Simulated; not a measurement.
# As3Ag3Ca3, PBE: a self-consistent calculation at fixed positions

Program: an electronic-structure code (development build), plane waves with its own PAW datasets. The cell is a known structure type with other elements put in, at an estimated volume. It was generated, and needn't be a real material.

## Input

Lengths are in Å, energies in eV and positions fractional. Keys for the starting density, mixing and convergence are left out.

```yaml
crystal:
  lattice:
    - [7.114081, 0.0, 0.0]
    - [-3.55704, 6.160976, 0.0]
    - [0.0, 0.0, 4.214929]
  atoms:
    - { symbol: As, position: [0.3333, 0.6667, 0.0] }
    - { symbol: As, position: [0.6667, 0.3333, 0.0] }
    - { symbol: Ag, position: [0.2505, 0.0, 0.0] }
    - { symbol: Ag, position: [0.7495, 0.7495, 0.0] }
    - { symbol: Ag, position: [0.0, 0.2505, 0.0] }
    - { symbol: Ca, position: [0.5871, 0.0, 0.5] }
    - { symbol: Ca, position: [0.4129, 0.4129, 0.5] }
    - { symbol: Ca, position: [0.0, 0.5871, 0.5] }
    - { symbol: As, position: [0.0, 0.0, 0.5] }
kpoints:
  mp_grid: { grid: [3, 3, 4], shift: [0.0, 0.0, 0.5] }
magnetization:
  spin_polarized: false
scf:
  occupations: { method: fermi_dirac }
  lower_state_search: "off"
hamiltonian:
  pseudopotentials: { kind: paw }
  xc: pbe
basis:
  ecutwfc: 420
```

## Result

- Free energy: -42797.7003 eV per cell, -4755.3000 eV per atom (its zero depends on the PAW datasets)
- Energy extrapolated to zero smearing: -42797.6997 eV per cell
- Valence electrons: 132
- k-points at the start of the run: 8
- Spin: not polarised

Electrons near each atom are the smooth valence density's integral over a sphere (radii in Å: As 1.40, Ag 1.40, Ca 1.40). The spheres may overlap, only waves up to 11 Å⁻¹ are summed, and the values aren't ionic charges.

| Atom | Electrons |
|---|---|
| As 1 | 14.19 |
| As 2 | 14.19 |
| Ag 3 | 18.12 |
| Ag 4 | 18.12 |
| Ag 5 | 18.12 |
| Ca 6 | 8.52 |
| Ca 7 | 8.52 |
| Ca 8 | 8.52 |
| As 9 | 14.15 |

Long-wave Fourier components of the smooth valence density, as its integral over the cell times exp(-iG·r), in electrons:

| h k l | d, Å | Re | Im |
|---|---|---|---|
| 0 1 0 | 6.161 | 11.0 | 0.00 |
| 1 0 0 | 6.161 | 11.0 | 0.00 |
| 1 -1 0 | 6.161 | 11.0 | 0.00 |
| 0 0 1 | 4.215 | 36.6 | 0.00 |
| 1 1 0 | 3.557 | 11.5 | -15.9 |
| 2 -1 0 | 3.557 | 11.5 | 15.9 |
| 1 -2 0 | 3.557 | 11.5 | -15.9 |
| 0 1 1 | 3.479 | -3.85 | 0.00 |
| 0 1 -1 | 3.479 | -3.85 | 0.00 |
| 1 0 1 | 3.479 | -3.85 | 0.00 |
| 1 0 -1 | 3.479 | -3.85 | 0.00 |
| 1 -1 1 | 3.479 | -3.86 | 0.00 |
| 1 -1 -1 | 3.479 | -3.86 | 0.00 |
| 0 2 0 | 3.080 | -2.00 | 0.00 |

This state isn't known to be the ground state.
